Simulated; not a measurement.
# GdCo12, r2SCAN: a self-consistent calculation at fixed positions

Program: an electronic-structure code (development build), plane waves with its own PAW datasets. The cell is a known structure type with other elements put in, at an estimated volume. It was generated, and needn't be a real material.

## Input

Lengths are in Å, energies in eV and positions fractional. Keys for the starting density, mixing and convergence are left out.

```yaml
crystal:
  lattice:
    - [0.0, 0.0, 4.57803542]
    - [4.12808169, -4.12808169, 2.28901771]
    - [4.12808169, 4.12808169, -2.28901771]
  atoms:
    - { symbol: Gd, position: [0.0, 0.0, 0.0] }
    - { symbol: Co, position: [0.0, 0.36, 0.36] }
    - { symbol: Co, position: [0.36, 0.64, 0.36] }
    - { symbol: Co, position: [0.0, 0.64, 0.64] }
    - { symbol: Co, position: [0.64, 0.36, 0.64] }
    - { symbol: Co, position: [0.5, 0.78, 0.78] }
    - { symbol: Co, position: [0.28, 0.22, 0.78] }
    - { symbol: Co, position: [0.5, 0.22, 0.22] }
    - { symbol: Co, position: [0.72, 0.78, 0.22] }
    - { symbol: Co, position: [0.5, 0.0, 0.5] }
    - { symbol: Co, position: [0.5, 0.5, 0.0] }
    - { symbol: Co, position: [0.0, 0.0, 0.5] }
    - { symbol: Co, position: [0.0, 0.5, 0.0] }
kpoints:
  mp_grid: { grid: [5, 3, 3], shift: [0.0, 0.5, 0.5] }
magnetization:
  spin_polarized: false
scf:
  occupations: { method: fermi_dirac }
  lower_state_search: standard
hamiltonian:
  pseudopotentials: { kind: paw }
  xc: r2scan
basis:
  ecutwfc: 500
```

## Result

- Free energy: -70910.6695 eV per cell, -5454.6669 eV per atom (its zero depends on the PAW datasets)
- Energy extrapolated to zero smearing: -70910.0626 eV per cell
- Valence electrons: 222
- k-points at the start of the run: 16
- Spin: not polarised

Electrons near each atom are the smooth valence density's integral over a sphere (radii in Å: Gd 1.40, Co 1.39). The spheres may overlap, only waves up to 11 Å⁻¹ are summed, and the values aren't ionic charges.

| Atom | Electrons |
|---|---|
| Gd 1 | 15.99 |
| Co 2 | 16.80 |
| Co 3 | 16.80 |
| Co 4 | 16.80 |
| Co 5 | 16.80 |
| Co 6 | 16.99 |
| Co 7 | 16.99 |
| Co 8 | 16.99 |
| Co 9 | 16.99 |
| Co 10 | 17.13 |
| Co 11 | 17.13 |
| Co 12 | 17.13 |
| Co 13 | 17.13 |

Long-wave Fourier components of the smooth valence density, as its integral over the cell times exp(-iG·r), in electrons:

| h k l | d, Å | Re | Im |
|---|---|---|---|
| 0 0 1 | 5.838 | -12.8 | 0.00 |
| 0 1 0 | 5.838 | -12.8 | 0.00 |
| 0 1 1 | 4.128 | -18.9 | 0.00 |
| 0 1 -1 | 4.128 | -18.9 | 0.00 |
| 1 0 0 | 4.004 | -10.5 | 0.00 |
| 1 0 -1 | 4.004 | -10.5 | 0.00 |
| 1 1 0 | 4.004 | -10.5 | 0.00 |
| 1 1 -1 | 4.004 | -10.5 | 0.00 |
| 0 0 2 | 2.919 | 4.37 | 0.00 |
| 0 2 0 | 2.919 | 4.37 | 0.00 |
| 1 0 1 | 2.874 | 8.04 | 0.00 |
| 1 0 -2 | 2.874 | 8.05 | 0.00 |
| 1 1 1 | 2.874 | 8.05 | 0.00 |
| 1 1 -2 | 2.874 | 8.05 | 0.00 |

This state isn't known to be the ground state.
